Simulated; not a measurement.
# Se4Fe2Na2, LDA with spin-orbit coupling: a self-consistent calculation at fixed positions

Program: an electronic-structure code (development build), plane waves with its own PAW datasets. The cell is a known structure type with other elements put in, at an estimated volume. It was generated, and needn't be a real material.

## Input

Lengths are in Å, energies in eV and positions fractional. Keys for the starting density, mixing and convergence are left out.

```yaml
crystal:
  lattice:
    - [1.69644944, 2.93833337, 0.0]
    - [-1.69644944, 2.93833337, 0.0]
    - [0.0, 0.0, 14.99864774]
  atoms:
    - { symbol: Se, position: [0.3333, 0.3334, 0.141] }
    - { symbol: Se, position: [0.6666, 0.6667, 0.641] }
    - { symbol: Se, position: [0.3333, 0.3334, 0.359] }
    - { symbol: Se, position: [0.6667, 0.6667, 0.859] }
    - { symbol: Fe, position: [0.0, 0.0, 0.25], spin: 4, spin_axis: [0.0, 0.0, 1.0] }
    - { symbol: Fe, position: [0.0, 0.0, 0.75], spin: -4, spin_axis: [0.0, 0.0, 1.0] }
    - { symbol: Na, position: [0.0, 0.0, 0.0] }
    - { symbol: Na, position: [0.0, 0.0, 0.5] }
kpoints:
  mp_grid: { grid: [6, 6, 2], shift: [0.0, 0.0, 0.0] }
magnetization:
  noncollinear: true
  spin_orbit: true
scf:
  occupations: { method: fermi_dirac }
hamiltonian:
  pseudopotentials: { kind: paw_fr }
  xc: lda
basis:
  ecutwfc: 420
```

## Result

- Free energy: -33310.4374 eV per cell, -4163.8047 eV per atom (its zero depends on the PAW datasets)
- Energy extrapolated to zero smearing: -33310.3859 eV per cell
- Valence electrons: 114
- k-points at the start of the run: 42
- Spin: spinor wavefunctions
- Total spin moment of the cell: about (0.0, 0.0, 0.0) μB

Electrons near each atom are the smooth valence density's integral over a sphere (radii in Å: Se 1.40, Fe 1.40, Na 1.40). The spheres may overlap, only waves up to 11 Å⁻¹ are summed, and the values aren't ionic charges. The spin moments are the program's own, under a smooth weight round each atom that overlaps its neighbours', so an atom can show some of a neighbour's spin and they needn't add up to the total.

| Atom | Electrons | Spin moment (x, y, z), μB |
|---|---|---|
| Se 1 | 15.02 | 0.00, 0.00, 0.04 |
| Se 2 | 15.02 | 0.00, 0.00, -0.04 |
| Se 3 | 15.02 | 0.00, 0.00, 0.04 |
| Se 4 | 15.02 | 0.00, 0.00, -0.04 |
| Fe 5 | 15.49 | -0.01, -0.02, 2.59 |
| Fe 6 | 15.49 | 0.01, 0.02, -2.59 |
| Na 7 | 8.38 | 0.00, 0.00, 0.00 |
| Na 8 | 8.38 | 0.00, 0.00, 0.00 |

Long-wave Fourier components of the smooth valence density, as its integral over the cell times exp(-iG·r), in electrons:

| h k l | d, Å | Re | Im |
|---|---|---|---|
| 0 0 2 | 7.499 | -25.2 | 0.00 |
| 0 0 4 | 3.750 | -5.74 | 0.00 |
| 0 1 0 | 2.938 | 14.2 | 0.01 |
| 1 1 0 | 2.938 | 14.2 | 0.00 |
| 1 0 0 | 2.938 | 14.2 | 0.00 |
| 0 1 1 | 2.884 | -28.4 | 0.01 |
| 0 1 -1 | 2.884 | 28.4 | -0.01 |
| 1 1 1 | 2.884 | 28.4 | 0.00 |
| 1 1 -1 | 2.884 | -28.4 | 0.01 |
| 1 0 1 | 2.884 | -28.4 | 0.00 |
| 1 0 -1 | 2.884 | 28.4 | 0.01 |
| 0 1 2 | 2.736 | -4.68 | 0.00 |
| 0 1 -2 | 2.736 | -4.68 | 0.00 |
| 1 1 2 | 2.736 | -4.68 | -0.01 |

This state isn't known to be the ground state.
